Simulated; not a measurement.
# Ba2CaOsO6, PBE: a self-consistent calculation at fixed positions

Program: an electronic-structure code (development build), plane waves with its own PAW datasets. The cell is strained, with displaced atoms. It was generated, and needn't be a real material.

## Input

Lengths are in Å, energies in eV and positions fractional. Keys for the starting density, mixing and convergence are left out.

```yaml
crystal:
  lattice:
    - [0.102198, 4.161217, 4.225638]
    - [3.981881, 0.011996, 4.31584]
    - [4.162444, 4.431981, -0.168566]
  atoms:
    - { symbol: Ba, position: [0.213899, 0.294923, 0.235779] }
    - { symbol: Ba, position: [0.728375, 0.752092, 0.74758] }
    - { symbol: Ca, position: [0.468217, 0.502722, 0.494704] }
    - { symbol: Os, position: [0.985293, 0.998718, 0.012343] }
    - { symbol: O, position: [0.79748, 0.209253, 0.221766] }
    - { symbol: O, position: [0.22977, 0.769213, 0.22744] }
    - { symbol: O, position: [0.259778, 0.782539, 0.713597] }
    - { symbol: O, position: [0.748511, 0.217, 0.78018] }
    - { symbol: O, position: [0.206796, 0.206022, 0.803159] }
    - { symbol: O, position: [0.797605, 0.716517, 0.236214] }
kpoints:
  mp_grid: { grid: [4, 4, 4], shift: [0.0, 0.0, 0.5] }
magnetization:
  spin_polarized: false
scf:
  occupations: { method: fermi_dirac }
  lower_state_search: "off"
hamiltonian:
  pseudopotentials: { kind: paw }
  xc: pbe
basis:
  ecutwfc: 420
```

## Result

- Free energy: -28511.0915 eV per cell, -2851.1092 eV per atom (its zero depends on the PAW datasets)
- Energy extrapolated to zero smearing: -28510.9719 eV per cell
- Valence electrons: 82
- k-points at the start of the run: 32
- Spin: not polarised

Electrons near each atom are the smooth valence density's integral over a sphere (radii in Å: Ba 1.40, Ca 1.40, Os 1.40, O 0.95). The spheres may overlap, only waves up to 11 Å⁻¹ are summed, and the values aren't ionic charges.

| Atom | Electrons |
|---|---|
| Ba 1 | 7.42 |
| Ba 2 | 7.36 |
| Ca 3 | 8.91 |
| Os 4 | 15.92 |
| O 5 | 5.88 |
| O 6 | 5.69 |
| O 7 | 5.66 |
| O 8 | 5.62 |
| O 9 | 5.72 |
| O 10 | 5.65 |

Long-wave Fourier components of the smooth valence density, as its integral over the cell times exp(-iG·r), in electrons:

| h k l | d, Å | Re | Im |
|---|---|---|---|
| 0 0 1 | 5.102 | 9.06 | -1.52 |
| 1 1 1 | 4.852 | 8.21 | -0.85 |
| 0 1 0 | 4.810 | 7.58 | 0.85 |
| 1 0 0 | 4.689 | 10.1 | -0.63 |
| 1 1 0 | 4.349 | 18.5 | -0.67 |
| 1 0 1 | 4.277 | 18.2 | -2.42 |
| 0 1 1 | 4.014 | 18.4 | -0.55 |
| 0 1 -1 | 3.143 | 13.8 | -6.45 |
| 1 1 2 | 3.030 | 12.8 | -1.12 |
| 1 0 -1 | 2.973 | 13.6 | 6.60 |
| 2 1 1 | 2.963 | 12.1 | 1.72 |
| 1 2 1 | 2.927 | 12.5 | -1.50 |
| 1 -1 0 | 2.833 | 10.9 | 3.12 |
| 1 1 -1 | 2.672 | -0.94 | -0.09 |

This state isn't known to be the ground state.
